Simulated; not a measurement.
# CdNa4P2, PBE: a self-consistent calculation at fixed positions

Program: an electronic-structure code (development build), plane waves with its own PAW datasets. The cell is strained, with displaced atoms. It was generated, and needn't be a real material.

## Input

Lengths are in Å, energies in eV and positions fractional. Keys for the starting density, mixing and convergence are left out.

```yaml
crystal:
  lattice:
    - [2.792587, 5.101882, -0.094519]
    - [-2.912115, 5.170891, -0.183071]
    - [-2.732069, 1.492882, 8.739839]
  atoms:
    - { symbol: Cd, position: [0.001769, 0.007942, 0.018594] }
    - { symbol: Na, position: [0.40363, 0.246439, 0.191685] }
    - { symbol: Na, position: [0.585071, 0.789062, 0.801665] }
    - { symbol: P, position: [0.112847, 0.821271, 0.257647] }
    - { symbol: P, position: [0.937554, 0.158096, 0.793893] }
    - { symbol: Na, position: [0.178107, 0.548848, 0.640346] }
    - { symbol: Na, position: [0.802402, 0.440116, 0.368243] }
kpoints:
  mp_grid: { grid: [4, 4, 2], shift: [0.0, 0.5, 0.0] }
magnetization:
  spin_polarized: false
scf:
  occupations: { method: fermi_dirac }
  lower_state_search: "off"
hamiltonian:
  pseudopotentials: { kind: paw }
  xc: pbe
basis:
  ecutwfc: 420
```

## Result

- Free energy: -15710.2947 eV per cell, -2244.3278 eV per atom (its zero depends on the PAW datasets)
- Energy extrapolated to zero smearing: -15710.2834 eV per cell
- Valence electrons: 66
- k-points at the start of the run: 16
- Spin: not polarised

Electrons near each atom are the smooth valence density's integral over a sphere (radii in Å: Cd 1.40, Na 1.40, P 1.39). The spheres may overlap, only waves up to 11 Å⁻¹ are summed, and the values aren't ionic charges.

| Atom | Electrons |
|---|---|
| Cd 1 | 19.47 |
| Na 2 | 8.14 |
| Na 3 | 8.15 |
| P 4 | 4.58 |
| P 5 | 4.92 |
| Na 6 | 8.12 |
| Na 7 | 8.12 |

Long-wave Fourier components of the smooth valence density, as its integral over the cell times exp(-iG·r), in electrons:

| h k l | d, Å | Re | Im |
|---|---|---|---|
| 0 0 1 | 8.817 | 14.4 | -1.96 |
| 1 1 0 | 5.088 | 12.9 | -0.98 |
| 0 1 1 | 4.895 | 15.5 | -2.19 |
| 1 0 0 | 4.853 | 15.9 | -1.26 |
| 0 1 0 | 4.789 | 7.87 | -1.33 |
| 1 1 1 | 4.696 | 17.0 | -5.16 |
| 1 0 -1 | 4.625 | 9.82 | 0.53 |
| 0 0 2 | 4.409 | -4.14 | -1.98 |
| 1 1 -1 | 4.166 | 11.1 | 3.47 |
| 1 0 1 | 3.956 | 8.06 | -1.61 |
| 0 1 2 | 3.904 | 9.39 | -3.28 |
| 0 1 -1 | 3.748 | 37.2 | -1.06 |
| 1 0 -2 | 3.610 | 37.2 | 4.01 |
| 1 1 2 | 3.585 | 38.8 | -2.69 |

This state isn't known to be the ground state.
